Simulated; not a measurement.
# Li3Eu, PBE: a self-consistent calculation at fixed positions

Program: an electronic-structure code (development build), plane waves with its own PAW datasets. The cell is a known structure type with other elements put in, then strained and with its atoms displaced. It was generated, and needn't be a real material.

## Input

Lengths are in Å, energies in eV and positions fractional. Keys for the starting density, mixing and convergence are left out.

```yaml
crystal:
  lattice:
    - [0.046775, 3.345948, 3.355329]
    - [3.404451, 0.042911, 3.359194]
    - [3.394551, 3.339913, 0.05281]
  atoms:
    - { symbol: Li, position: [0.255384, 0.226348, 0.221822] }
    - { symbol: Li, position: [0.718307, 0.71159, 0.803138] }
    - { symbol: Eu, position: [0.956072, 0.993593, 0.053689] }
    - { symbol: Li, position: [0.493152, 0.476975, 0.503653] }
kpoints:
  mp_grid: { grid: [5, 5, 5], shift: [0.5, 0.5, 0.5] }
magnetization:
  spin_polarized: false
scf:
  occupations: { method: fermi_dirac }
  lower_state_search: "off"
hamiltonian:
  pseudopotentials: { kind: paw }
  xc: pbe
basis:
  ecutwfc: 420
```

## Result

- Free energy: -9372.3766 eV per cell, -2343.0942 eV per atom (its zero depends on the PAW datasets)
- Energy extrapolated to zero smearing: -9371.8833 eV per cell
- Valence electrons: 26
- k-points at the start of the run: 63
- Spin: not polarised

Electrons near each atom are the smooth valence density's integral over a sphere (radii in Å: Li 1.40, Eu 1.40). The spheres may overlap, only waves up to 11 Å⁻¹ are summed, and the values aren't ionic charges.

| Atom | Electrons |
|---|---|
| Li 1 | 2.84 |
| Li 2 | 2.83 |
| Eu 3 | 14.80 |
| Li 4 | 2.75 |

Long-wave Fourier components of the smooth valence density, as its integral over the cell times exp(-iG·r), in electrons:

| h k l | d, Å | Re | Im |
|---|---|---|---|
| 1 1 1 | 3.914 | 9.13 | -0.68 |
| 0 1 0 | 3.848 | 9.21 | 0.11 |
| 1 0 0 | 3.843 | 8.44 | 3.01 |
| 0 0 1 | 3.833 | 9.84 | -3.87 |
| 0 1 1 | 3.376 | 8.25 | -3.24 |
| 1 1 0 | 3.330 | 8.16 | 2.55 |
| 1 0 1 | 3.321 | 8.51 | -0.60 |
| 1 2 1 | 2.391 | 12.1 | 1.83 |
| 1 1 2 | 2.380 | 11.7 | -2.13 |
| 2 1 1 | 2.369 | 12.0 | 3.12 |
| 1 -1 0 | 2.355 | 12.0 | 1.27 |
| 1 0 -1 | 2.351 | 10.6 | 4.94 |
| 0 1 -1 | 2.335 | 11.4 | 3.83 |
| 1 2 2 | 2.048 | 5.29 | -2.12 |

This state isn't known to be the ground state.
